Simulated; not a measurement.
# Tl4O2, r2SCANh: a self-consistent calculation at fixed positions

Program: an electronic-structure code (development build), plane waves with its own PAW datasets. The cell matches entry 1528007 of the Crystallography Open Database, at 1.027 times its volume per atom.

## Input

Lengths are in Å, energies in eV and positions fractional. Keys for the starting density, mixing and convergence are left out.

```yaml
crystal:
  lattice:
    - [1.773499, 3.071785, 0.0]
    - [-1.773499, 3.071785, 0.0]
    - [0.0, -2.047857, 12.724533]
  atoms:
    - { symbol: Tl, position: [0.29, 0.29, 0.87] }
    - { symbol: Tl, position: [0.71, 0.71, 0.13] }
    - { symbol: Tl, position: [0.123, 0.123, 0.369] }
    - { symbol: Tl, position: [0.877, 0.877, 0.631] }
    - { symbol: O, position: [0.417, 0.417, 0.251] }
    - { symbol: O, position: [0.583, 0.583, 0.749] }
kpoints:
  mp_grid: { grid: [4, 4, 1], shift: [0, 0, 0] }
magnetization:
  spin_polarized: false
scf:
  occupations: { method: fermi_dirac, width: 0.0142 }
hamiltonian:
  pseudopotentials: { kind: paw }
  xc: r2scanh
basis:
  ecutwfc: 500
```

## Result

The hybrid ran on the mesh above. Its free energy and density were then corrected to a 6×6×2 mesh, by adding the change that an r2SCAN run showed between the two meshes.

- Free energy: -46965.4376 eV per cell, -7827.5729 eV per atom (its zero depends on the PAW datasets)
- Valence electrons: 64
- k-points at the start of the run: 7
- Spin: not polarised

Electrons near each atom are the smooth valence density's integral over a sphere (radii in Å: Tl 1.40, O 0.95). The spheres may overlap, only waves up to 11 Å⁻¹ are summed, and the values aren't ionic charges.

| Atom | Electrons |
|---|---|
| Tl 1 | 11.19 |
| Tl 2 | 11.19 |
| Tl 3 | 11.20 |
| Tl 4 | 11.20 |
| O 5 | 5.56 |
| O 6 | 5.56 |

Long-wave Fourier components of the smooth valence density, as its integral over the cell times exp(-iG·r), in electrons:

| h k l | d, Å | Re | Im |
|---|---|---|---|
| 0 0 1 | 12.725 | 0.03 | 0.00 |
| 0 0 2 | 6.362 | -14.4 | 0.00 |
| 0 0 3 | 4.242 | 0.42 | 0.00 |
| 0 0 4 | 3.181 | -19.6 | 0.00 |
| 0 1 0 | 3.062 | -1.41 | 0.00 |
| 1 0 0 | 3.062 | -1.41 | 0.00 |
| 1 1 -1 | 3.062 | -1.40 | 0.00 |
| 0 1 -1 | 3.033 | -7.39 | 0.00 |
| 1 0 -1 | 3.033 | -7.39 | 0.00 |
| 1 1 0 | 3.033 | -7.40 | 0.00 |
| 0 1 1 | 2.924 | -10.8 | 0.00 |
| 1 0 1 | 2.924 | -10.8 | 0.00 |
| 1 1 -2 | 2.924 | -10.8 | 0.00 |
| 0 1 -2 | 2.850 | -14.8 | 0.00 |

This state isn't known to be the ground state.
